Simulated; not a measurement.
# Cs2MoCl6, PBE: a self-consistent calculation at fixed positions

Program: an electronic-structure code (development build), plane waves with its own PAW datasets. The cell matches entry 8102884 of the Crystallography Open Database, at 1.017 times its volume per atom.

## Input

Lengths are in Å, energies in eV and positions fractional. Keys for the starting density, mixing and convergence are left out.

```yaml
crystal:
  lattice:
    - [0.0, 5.134255, 5.134255]
    - [5.134255, 0.0, 5.134255]
    - [5.134255, 5.134255, 0.0]
  atoms:
    - { symbol: Cs, position: [0.25, 0.25, 0.25] }
    - { symbol: Cs, position: [0.75, 0.75, 0.75] }
    - { symbol: Mo, position: [0.0, 0.0, 0.0] }
    - { symbol: Cl, position: [0.2306, 0.7694, 0.2306] }
    - { symbol: Cl, position: [0.2306, 0.7694, 0.7694] }
    - { symbol: Cl, position: [0.7694, 0.2306, 0.7694] }
    - { symbol: Cl, position: [0.7694, 0.2306, 0.2306] }
    - { symbol: Cl, position: [0.2306, 0.2306, 0.7694] }
    - { symbol: Cl, position: [0.7694, 0.7694, 0.2306] }
kpoints:
  mp_grid: { grid: [3, 3, 3], shift: [0.0, 0.0, 0.0] }
magnetization:
  spin_polarized: false
scf:
  occupations: { method: fermi_dirac }
  lower_state_search: "off"
hamiltonian:
  pseudopotentials: { kind: paw }
  xc: pbe
basis:
  ecutwfc: 420
```

## Result

- Free energy: -22787.4089 eV per cell, -2531.9343 eV per atom (its zero depends on the PAW datasets)
- Energy extrapolated to zero smearing: -22787.2425 eV per cell
- Valence electrons: 74
- k-points at the start of the run: 4
- Spin: not polarised

Electrons near each atom are the smooth valence density's integral over a sphere (radii in Å: Cs 1.40, Mo 1.40, Cl 1.28). The spheres may overlap, only waves up to 11 Å⁻¹ are summed, and the values aren't ionic charges.

| Atom | Electrons |
|---|---|
| Cs 1 | 6.69 |
| Cs 2 | 6.69 |
| Mo 3 | 12.66 |
| Cl 4 | 6.25 |
| Cl 5 | 6.25 |
| Cl 6 | 6.25 |
| Cl 7 | 6.25 |
| Cl 8 | 6.25 |
| Cl 9 | 6.25 |

Long-wave Fourier components of the smooth valence density, as its integral over the cell times exp(-iG·r), in electrons:

| h k l | d, Å | Re | Im |
|---|---|---|---|
| 0 0 1 | 5.928 | 15.9 | 0.00 |
| 0 1 0 | 5.928 | 15.9 | 0.00 |
| 1 0 0 | 5.928 | 15.9 | 0.00 |
| 1 1 1 | 5.928 | 15.9 | 0.00 |
| 0 1 1 | 5.134 | 10.6 | 0.00 |
| 1 0 1 | 5.134 | 10.6 | 0.00 |
| 1 1 0 | 5.134 | 10.6 | 0.00 |
| 0 1 -1 | 3.631 | 8.91 | 0.00 |
| 1 0 -1 | 3.631 | 8.91 | 0.00 |
| 1 1 2 | 3.631 | 8.91 | 0.00 |
| 1 2 1 | 3.631 | 8.91 | 0.00 |
| 1 -1 0 | 3.631 | 8.91 | 0.00 |
| 2 1 1 | 3.631 | 8.91 | 0.00 |
| 0 1 2 | 3.096 | 6.95 | 0.00 |

This state isn't known to be the ground state.
